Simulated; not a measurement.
# Gd2Se2, r2SCAN +U: a self-consistent calculation at fixed positions

Program: an electronic-structure code (development build), plane waves with its own PAW datasets. The cell matches entry 9008640 of the Crystallography Open Database, at 1.013 times its volume per atom.

## Input

Lengths are in Å, energies in eV and positions fractional. Keys for the starting density, mixing and convergence are left out.

```yaml
crystal:
  lattice:
    - [0.0, 2.89796338, 2.89796338]
    - [2.89796338, 0.0, 2.89796338]
    - [5.79592676, 5.79592676, 0.0]
  atoms:
    - { symbol: Gd, position: [0.0, 0.0, 0.0] }
    - { symbol: Gd, position: [0.0, 0.0, 0.5] }
    - { symbol: Se, position: [0.5, 0.5, 0.25] }
    - { symbol: Se, position: [0.5, 0.5, 0.75] }
kpoints:
  mp_grid: { grid: [5, 5, 3], shift: [0.0, 0.0, 0.5] }
magnetization:
  spin_polarized: true
scf:
  occupations: { method: fermi_dirac }
hamiltonian:
  pseudopotentials: { kind: paw }
  xc: r2scan
  hubbard:
    projectors: all-electron-ortho-atomic
    sites: [{ species: Gd, l: f, u_eff: 2.07 }]
basis:
  ecutwfc: 500
```

## Result

- Free energy: -29656.6981 eV per cell, -7414.1745 eV per atom (its zero depends on the PAW datasets)
- Energy extrapolated to zero smearing: -29656.6677 eV per cell
- Valence electrons: 68
- k-points at the start of the run: 38 (the crystal's symmetry wasn't imposed)
- Spin: collinear
- Total spin moment of the cell: about 0.0 μB

Electrons near each atom are the smooth valence density's integral over a sphere (radii in Å: Gd 1.40, Se 1.40). The spheres may overlap, only waves up to 11 Å⁻¹ are summed, and the values aren't ionic charges. The spin moments are the program's own, from other spheres that don't overlap.

| Atom | Electrons | Spin moment, μB |
|---|---|---|
| Gd 1 | 15.70 | -7.14 |
| Gd 2 | 15.70 | 7.14 |
| Se 3 | 15.26 | 0.00 |
| Se 4 | 15.26 | 0.00 |

Long-wave Fourier components of the smooth valence density, as its integral over the cell times exp(-iG·r), in electrons:

| h k l | d, Å | Re | Im |
|---|---|---|---|
| 0 0 2 | 3.346 | -0.74 | 0.00 |
| 0 1 0 | 3.346 | -0.73 | 0.00 |
| 1 0 0 | 3.346 | -0.73 | 0.00 |
| 1 1 2 | 3.346 | -0.72 | 0.00 |
| 0 1 2 | 2.898 | 41.5 | 0.00 |
| 1 0 2 | 2.898 | 41.5 | 0.00 |
| 1 1 0 | 2.898 | 41.5 | 0.00 |
| 0 1 -2 | 2.049 | 29.4 | 0.00 |
| 1 0 -2 | 2.049 | 29.4 | 0.00 |
| 1 1 4 | 2.049 | 29.4 | 0.00 |
| 1 2 2 | 2.049 | 29.4 | 0.00 |
| 1 -1 0 | 2.049 | 29.4 | 0.00 |
| 2 1 2 | 2.049 | 29.4 | 0.00 |
| 1 1 -2 | 1.748 | -3.10 | 0.00 |

This state isn't known to be the ground state.
